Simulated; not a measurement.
# Sm4Se4, PBE: a self-consistent calculation at fixed positions

Program: an electronic-structure code (development build), plane waves with its own PAW datasets. The cell is strained, with displaced atoms. It was generated, and needn't be a real material.

## Input

Lengths are in Å, energies in eV and positions fractional. Keys for the starting density, mixing and convergence are left out.

```yaml
crystal:
  lattice:
    - [-3.053333, 0.01952, 3.073451]
    - [3.090427, -6.17427, 3.071506]
    - [3.051033, 6.173915, 3.11019]
  atoms:
    - { symbol: Sm, position: [0.004331, 0.001899, 0.993947] }
    - { symbol: Sm, position: [0.962256, 0.529943, 0.488412] }
    - { symbol: Sm, position: [0.464182, 0.00359, 0.464394] }
    - { symbol: Sm, position: [0.516673, 0.504678, 0.992908] }
    - { symbol: Se, position: [0.053543, 0.290644, 0.751175] }
    - { symbol: Se, position: [0.956454, 0.737427, 0.212015] }
    - { symbol: Se, position: [0.383014, 0.27881, 0.236691] }
    - { symbol: Se, position: [0.521512, 0.721521, 0.793701] }
kpoints:
  mp_grid: { grid: [4, 3, 3], shift: [0.5, 0.5, 0.5] }
magnetization:
  spin_polarized: false
scf:
  occupations: { method: fermi_dirac }
  lower_state_search: "off"
hamiltonian:
  pseudopotentials: { kind: paw }
  xc: pbe
basis:
  ecutwfc: 420
```

## Result

- Free energy: -54850.1940 eV per cell, -6856.2743 eV per atom (its zero depends on the PAW datasets)
- Energy extrapolated to zero smearing: -54848.5395 eV per cell
- Valence electrons: 128
- k-points at the start of the run: 18
- Spin: not polarised

Electrons near each atom are the smooth valence density's integral over a sphere (radii in Å: Sm 1.40, Se 1.40). The spheres may overlap, only waves up to 11 Å⁻¹ are summed, and the values aren't ionic charges.

| Atom | Electrons |
|---|---|
| Sm 1 | 13.67 |
| Sm 2 | 13.67 |
| Sm 3 | 13.64 |
| Sm 4 | 13.84 |
| Se 5 | 15.06 |
| Se 6 | 15.14 |
| Se 7 | 15.12 |
| Se 8 | 15.17 |

Long-wave Fourier components of the smooth valence density, as the integral over the cell of the density times exp(-iG·r), in electrons:

| h k l | d, Å | Re | Im |
|---|---|---|---|
| 0 1 0 | 7.120 | -10.1 | 2.99 |
| 0 0 1 | 7.119 | 9.30 | -3.04 |
| 0 1 -1 | 6.174 | -1.40 | 8.59 |
| 0 1 1 | 4.357 | -0.86 | -0.26 |
| 1 0 0 | 4.332 | 2.34 | -6.87 |
| 0 2 -1 | 3.722 | -6.30 | 2.91 |
| 0 1 -2 | 3.721 | 10.1 | 2.06 |
| 1 0 1 | 3.718 | -4.34 | 0.06 |
| 1 1 0 | 3.701 | -17.0 | -4.93 |
| 1 -1 0 | 3.701 | 18.3 | -3.33 |
| 1 0 -1 | 3.684 | 1.54 | 2.24 |
| 1 -1 1 | 3.561 | -1.66 | 1.85 |
| 0 2 0 | 3.560 | -5.61 | -0.93 |
| 0 0 2 | 3.559 | -6.01 | 6.44 |

This state isn't known to be the ground state. Spin polarisation was switched off, and a magnetic state may lie much lower.
